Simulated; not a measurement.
# PtK2Cl6, BLYP: a self-consistent calculation at fixed positions

Program: an electronic-structure code (development build), plane waves with its own PAW datasets. The cell is a known structure type with other elements put in, then strained and with its atoms displaced. It was generated, and needn't be a real material.

## Input

Lengths are in Å, energies in eV and positions fractional. Keys for the starting density, mixing and convergence are left out.

```yaml
crystal:
  lattice:
    - [0.016693, 4.847185, 5.014031]
    - [4.689382, 0.063744, 4.96698]
    - [4.749787, 4.860539, 0.003339]
  atoms:
    - { symbol: Pt, position: [0.984709, 0.00747, 0.003929] }
    - { symbol: K, position: [0.26978, 0.233715, 0.243353] }
    - { symbol: K, position: [0.753497, 0.742288, 0.760469] }
    - { symbol: Cl, position: [0.767459, 0.247835, 0.24375] }
    - { symbol: Cl, position: [0.255688, 0.751693, 0.246153] }
    - { symbol: Cl, position: [0.237362, 0.751192, 0.752876] }
    - { symbol: Cl, position: [0.734867, 0.249709, 0.769444] }
    - { symbol: Cl, position: [0.240864, 0.224987, 0.773111] }
    - { symbol: Cl, position: [0.746949, 0.748902, 0.247879] }
kpoints:
  mp_grid: { grid: [3, 3, 3], shift: [0.5, 0.0, 0.5] }
magnetization:
  spin_polarized: false
scf:
  occupations: { method: fermi_dirac }
  lower_state_search: "off"
hamiltonian:
  pseudopotentials: { kind: paw }
  xc: blyp
basis:
  ecutwfc: 420
```

## Result

- Free energy: -22154.2247 eV per cell, -2461.5805 eV per atom (its zero depends on the PAW datasets)
- Energy extrapolated to zero smearing: -22154.2240 eV per cell
- Valence electrons: 78
- k-points at the start of the run: 14
- Spin: not polarised

Electrons near each atom are the smooth valence density's integral over a sphere (radii in Å: Pt 1.40, K 1.40, Cl 1.28). The spheres may overlap, only waves up to 11 Å⁻¹ are summed, and the values aren't ionic charges.

| Atom | Electrons |
|---|---|
| Pt 1 | 16.99 |
| K 2 | 7.80 |
| K 3 | 7.80 |
| Cl 4 | 6.28 |
| Cl 5 | 6.17 |
| Cl 6 | 6.21 |
| Cl 7 | 6.23 |
| Cl 8 | 6.21 |
| Cl 9 | 6.17 |

Long-wave Fourier components of the smooth valence density, as the integral over the cell of the density times exp(-iG·r), in electrons:

| h k l | d, Å | Re | Im |
|---|---|---|---|
| 1 1 1 | 5.618 | 14.3 | 0.40 |
| 0 0 1 | 5.614 | 18.1 | -0.50 |
| 1 0 0 | 5.589 | 14.9 | 1.44 |
| 0 1 0 | 5.519 | 16.6 | -0.55 |
| 1 1 0 | 4.989 | 11.7 | -0.48 |
| 1 0 1 | 4.821 | 11.3 | 2.07 |
| 0 1 1 | 4.711 | 11.2 | -2.42 |
| 2 1 1 | 3.485 | 14.6 | -0.45 |
| 0 1 -1 | 3.449 | 14.9 | -0.94 |
| 1 0 -1 | 3.441 | 14.6 | 0.75 |
| 1 2 1 | 3.409 | 14.7 | -0.89 |
| 1 1 2 | 3.397 | 14.6 | 0.19 |
| 1 -1 0 | 3.342 | 14.2 | -0.42 |
| 2 1 0 | 2.994 | 10.9 | 1.28 |

This state isn't known to be the ground state.
